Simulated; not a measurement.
# Cs2Zn8As6, PBE: a self-consistent calculation at fixed positions

Program: an electronic-structure code (development build), plane waves with its own PAW datasets. The cell is a slab in vacuum. It was generated, and needn't be a real material.

## Input

Lengths are in Å, energies in eV and positions fractional. Keys for the starting density, mixing and convergence are left out.

```yaml
crystal:
  lattice:
    - [4.330601, 0.0, 0.0]
    - [0.205776, -10.577987, 0.0]
    - [0.0, 0.0, 17.184412]
  atoms:
    - { symbol: Cs, position: [0.009478, 0.501934, 0.186512] }
    - { symbol: Cs, position: [0.964343, 0.503705, 0.424629] }
    - { symbol: Zn, position: [0.991207, 0.148419, 0.060564] }
    - { symbol: Zn, position: [0.98332, 0.161159, 0.306648] }
    - { symbol: Zn, position: [0.500695, 0.154188, 0.18271] }
    - { symbol: Zn, position: [0.487475, 0.153854, 0.429365] }
    - { symbol: Zn, position: [0.005586, 0.838269, 0.06055] }
    - { symbol: Zn, position: [0.990821, 0.844414, 0.302345] }
    - { symbol: Zn, position: [0.502689, 0.84709, 0.181775] }
    - { symbol: Zn, position: [0.482953, 0.840866, 0.419341] }
    - { symbol: As, position: [0.500973, 0.288182, 0.062075] }
    - { symbol: As, position: [0.497717, 0.282523, 0.3029] }
    - { symbol: As, position: [0.506134, 0.713895, 0.063932] }
    - { symbol: As, position: [0.474197, 0.721619, 0.305635] }
    - { symbol: As, position: [0.014273, 0.999708, 0.184644] }
    - { symbol: As, position: [0.985745, 0.999369, 0.432427] }
kpoints:
  mp_grid: { grid: [4, 2, 1], shift: [0.5, 0.0, 0.0] }
magnetization:
  spin_polarized: false
scf:
  occupations: { method: fermi_dirac }
  lower_state_search: "off"
hamiltonian:
  pseudopotentials: { kind: paw }
  xc: pbe
basis:
  ecutwfc: 420
```

## Result

- Free energy: -67031.8667 eV per cell, -4189.4917 eV per atom (its zero depends on the PAW datasets)
- Energy extrapolated to zero smearing: -67031.8413 eV per cell
- Valence electrons: 204
- k-points at the start of the run: 4
- Spin: not polarised

Electrons near each atom are the smooth valence density's integral over a sphere (radii in Å: Cs 1.40, Zn 1.40, As 1.40). The spheres may overlap, only waves up to 11 Å⁻¹ are summed, and the values aren't ionic charges.

| Atom | Electrons |
|---|---|
| Cs 1 | 6.71 |
| Cs 2 | 6.69 |
| Zn 3 | 11.05 |
| Zn 4 | 11.20 |
| Zn 5 | 11.24 |
| Zn 6 | 11.02 |
| Zn 7 | 11.09 |
| Zn 8 | 11.23 |
| Zn 9 | 11.25 |
| Zn 10 | 11.14 |
| As 11 | 13.90 |
| As 12 | 14.12 |
| As 13 | 13.97 |
| As 14 | 14.20 |
| As 15 | 14.14 |
| As 16 | 13.91 |

Long-wave Fourier components of the smooth valence density, as its integral over the cell times exp(-iG·r), in electrons:

| h k l | d, Å | Re | Im |
|---|---|---|---|
| 0 0 1 | 17.184 | 8.48 | -134 |
| 0 1 0 | 10.578 | 52.3 | 0.95 |
| 0 1 1 | 9.008 | -5.12 | -34.1 |
| 0 1 -1 | 9.008 | -7.12 | 35.1 |
| 0 0 2 | 8.592 | -6.25 | -1.13 |
| 0 1 2 | 6.669 | -1.41 | -0.15 |
| 0 1 -2 | 6.669 | -1.08 | -0.62 |
| 0 0 3 | 5.728 | 13.2 | -46.3 |
| 0 2 0 | 5.289 | -41.1 | 0.10 |
| 0 2 1 | 5.055 | -21.8 | 27.7 |
| 0 2 -1 | 5.055 | -24.0 | -26.9 |
| 0 1 3 | 5.037 | -13.2 | -12.8 |
| 0 1 -3 | 5.037 | -16.0 | 15.1 |
| 0 2 2 | 4.504 | 1.86 | -1.42 |

This state isn't known to be the ground state.
